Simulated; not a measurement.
# Pd3Nb, r2SCAN: a self-consistent calculation at fixed positions

Program: an electronic-structure code (development build), plane waves with its own PAW datasets. The cell is a crystal's, with a point defect. It was generated, and needn't be a real material.

## Input

Lengths are in Å, energies in eV and positions fractional. Keys for the starting density, mixing and convergence are left out.

```yaml
crystal:
  lattice:
    - [0.045241, 3.817152, -0.017634]
    - [3.860744, 0.045241, 0.026685]
    - [1.925886, 1.949109, -3.896477]
  atoms:
    - { symbol: Pd, position: [0.994909, 0.032675, 0.01504] }
    - { symbol: Nb, position: [0.744371, 0.212473, 0.590199] }
    - { symbol: Pd, position: [0.358145, 0.74739, 0.444972] }
    - { symbol: Pd, position: [0.348962, 0.319776, 0.14319] }
kpoints:
  mp_grid: { grid: [5, 5, 5], shift: [0.5, 0.0, 0.0] }
magnetization:
  spin_polarized: false
scf:
  occupations: { method: fermi_dirac }
  lower_state_search: "off"
hamiltonian:
  pseudopotentials: { kind: paw }
  xc: r2scan
basis:
  ecutwfc: 500
```

## Result

- Free energy: -25516.3472 eV per cell, -6379.0868 eV per atom (its zero depends on the PAW datasets)
- Energy extrapolated to zero smearing: -25516.3080 eV per cell
- Valence electrons: 67
- k-points at the start of the run: 63
- Spin: not polarised

Electrons near each atom are the smooth valence density's integral over a sphere (radii in Å: Pd 1.40, Nb 1.40). The spheres may overlap, only waves up to 11 Å⁻¹ are summed, and the values aren't ionic charges.

| Atom | Electrons |
|---|---|
| Pd 1 | 18.12 |
| Nb 2 | 11.68 |
| Pd 3 | 18.20 |
| Pd 4 | 18.49 |

Long-wave Fourier components of the smooth valence density, as its integral over the cell times exp(-iG·r), in electrons:

| h k l | d, Å | Re | Im |
|---|---|---|---|
| 0 0 1 | 3.901 | 2.06 | -12.1 |
| 0 1 0 | 3.479 | 8.76 | -9.03 |
| 1 0 1 | 3.441 | 0.36 | 4.05 |
| 0 1 1 | 3.440 | 6.85 | -11.4 |
| 1 0 0 | 3.415 | -2.96 | -12.3 |
| 1 1 1 | 2.746 | -1.57 | 12.3 |
| 1 -1 0 | 2.682 | 6.77 | 8.55 |
| 1 1 0 | 2.249 | 15.5 | 1.89 |
| 1 1 2 | 2.242 | 28.0 | -3.84 |
| 1 -1 1 | 2.227 | 23.9 | -12.5 |
| 1 -1 -1 | 2.193 | 22.5 | 2.56 |
| 0 1 -1 | 2.171 | 6.21 | -13.2 |
| 1 0 2 | 2.159 | 6.57 | -1.33 |
| 0 1 2 | 2.143 | -7.44 | 5.56 |

This state isn't known to be the ground state.
